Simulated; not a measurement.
# F6CdMn, a composed functional: a self-consistent calculation at fixed positions

Program: an electronic-structure code (development build), plane waves with its own PAW datasets. The cell is a known structure type with other elements put in, at an estimated volume. It was generated, and needn't be a real material.

## Input

Lengths are in Å, energies in eV and positions fractional. Keys for the starting density, mixing and convergence are left out.

```yaml
crystal:
  lattice:
    - [5.13293176, 0.0, 0.0]
    - [-2.56646538, 4.44525209, 0.0]
    - [0.0, -2.96349841, 4.610395]
  atoms:
    - { symbol: F, position: [0.421, 0.23, 0.249] }
    - { symbol: F, position: [0.019, 0.44, 0.249] }
    - { symbol: F, position: [0.809, 0.828, 0.249] }
    - { symbol: F, position: [0.579, 0.77, 0.751] }
    - { symbol: F, position: [0.981, 0.56, 0.751] }
    - { symbol: F, position: [0.191, 0.172, 0.751] }
    - { symbol: Cd, position: [0.5, 0.0, 0.5] }
    - { symbol: Mn, position: [0.0, 0.0, 0.0] }
kpoints:
  mp_grid: { grid: [4, 5, 4], shift: [0.0, 0.5, 0.0] }
magnetization:
  spin_polarized: false
scf:
  occupations: { method: fermi_dirac }
  lower_state_search: "off"
hamiltonian:
  pseudopotentials: { kind: paw }
  xc:
    exchange: { pbe: { weight: 1.0, kappa: 0.792, mu: 0.218 } }
    correlation: lda
basis:
  ecutwfc: 420
```

## Result

- Free energy: -17136.8445 eV per cell, -2142.1056 eV per atom (its zero depends on the PAW datasets)
- Energy extrapolated to zero smearing: -17136.6532 eV per cell
- Valence electrons: 77
- k-points at the start of the run: 42
- Spin: not polarised

Electrons near each atom are the smooth valence density's integral over a sphere (radii in Å: F 0.96, Cd 1.40, Mn 1.40). The spheres may overlap, only waves up to 11 Å⁻¹ are summed, and the values aren't ionic charges.

| Atom | Electrons |
|---|---|
| F 1 | 6.64 |
| F 2 | 6.64 |
| F 3 | 6.64 |
| F 4 | 6.64 |
| F 5 | 6.64 |
| F 6 | 6.64 |
| Cd 7 | 18.38 |
| Mn 8 | 14.79 |

Long-wave Fourier components of the smooth valence density, as its integral over the cell times exp(-iG·r), in electrons:

| h k l | d, Å | Re | Im |
|---|---|---|---|
| 0 0 1 | 4.610 | -3.88 | 0.00 |
| 0 1 -1 | 4.232 | 1.92 | 0.00 |
| 1 -1 0 | 4.232 | 1.92 | 0.00 |
| 1 0 0 | 4.232 | 1.92 | 0.00 |
| 0 1 0 | 3.739 | 22.3 | 0.00 |
| 1 -1 1 | 3.739 | 22.3 | 0.00 |
| 1 0 -1 | 3.739 | 22.3 | 0.00 |
| 0 1 -2 | 2.729 | 25.7 | 0.00 |
| 1 0 1 | 2.729 | 25.7 | 0.00 |
| 1 -1 -1 | 2.729 | 25.7 | 0.00 |
| 1 1 -1 | 2.567 | 8.02 | 0.00 |
| 1 -2 1 | 2.567 | 8.02 | 0.00 |
| 2 -1 0 | 2.567 | 8.02 | 0.00 |
| 0 1 1 | 2.349 | -7.06 | 0.00 |

This state isn't known to be the ground state.
